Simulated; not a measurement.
# PRhNb, HSE06: a self-consistent calculation at fixed positions

Program: an electronic-structure code (development build), plane waves with its own PAW datasets. The cell is a known structure type with other elements put in, then strained and with its atoms displaced. It was generated, and needn't be a real material.

## Input

Lengths are in Å, energies in eV and positions fractional. Keys for the starting density, mixing and convergence are left out.

```yaml
crystal:
  lattice:
    - [-0.007459, 2.86108, 2.868229]
    - [2.865569, -0.009706, 2.870475]
    - [2.85878, 2.856537, -0.002916]
  atoms:
    - { symbol: P, position: [0.986092, 0.997662, 0.013293] }
    - { symbol: Rh, position: [0.232392, 0.249883, 0.272769] }
    - { symbol: Nb, position: [0.471839, 0.488796, 0.536672] }
kpoints:
  mp_grid: { grid: [3, 3, 3], shift: [0, 0, 0] }
magnetization:
  spin_polarized: false
scf:
  occupations: { method: fermi_dirac, width: 0.1056 }
hamiltonian:
  pseudopotentials: { kind: paw }
  xc: hse06
basis:
  ecutwfc: 420
```

## Result

The hybrid ran on the mesh above. Its free energy and density were then corrected to a 5×5×5 mesh, by adding the change that a PBE run showed between the two meshes.

- Free energy: -11716.7843 eV per cell, -3905.5948 eV per atom (its zero depends on the PAW datasets)
- Valence electrons: 35
- k-points at the start of the run: 14
- Spin: not polarised

Electrons near each atom are the smooth valence density's integral over a sphere (radii in Å: P 1.39, Rh 1.40, Nb 1.40). The spheres may overlap, only waves up to 11 Å⁻¹ are summed, and the values aren't ionic charges.

| Atom | Electrons |
|---|---|
| P 1 | 4.87 |
| Rh 2 | 17.05 |
| Nb 3 | 11.61 |

Long-wave Fourier components of the smooth valence density, as its integral over the cell times exp(-iG·r), in electrons:

| h k l | d, Å | Re | Im |
|---|---|---|---|
| 0 1 0 | 3.317 | -5.35 | -12.1 |
| 1 0 0 | 3.314 | -3.97 | -12.7 |
| 0 0 1 | 3.307 | -6.80 | -9.94 |
| 1 1 1 | 3.303 | -4.97 | 11.5 |
| 1 1 0 | 2.871 | -2.47 | 0.59 |
| 0 1 1 | 2.866 | -2.32 | 0.33 |
| 1 0 1 | 2.864 | -2.34 | 0.00 |
| 1 -1 0 | 2.031 | 10.9 | 1.18 |
| 0 1 -1 | 2.029 | 10.7 | 2.13 |
| 1 0 -1 | 2.029 | 10.4 | 3.26 |
| 1 2 1 | 2.028 | 10.9 | 0.13 |
| 2 1 1 | 2.026 | 10.8 | 1.30 |
| 1 1 2 | 2.021 | 10.6 | -1.99 |
| 1 2 0 | 1.732 | -3.15 | 4.19 |

This state isn't known to be the ground state.
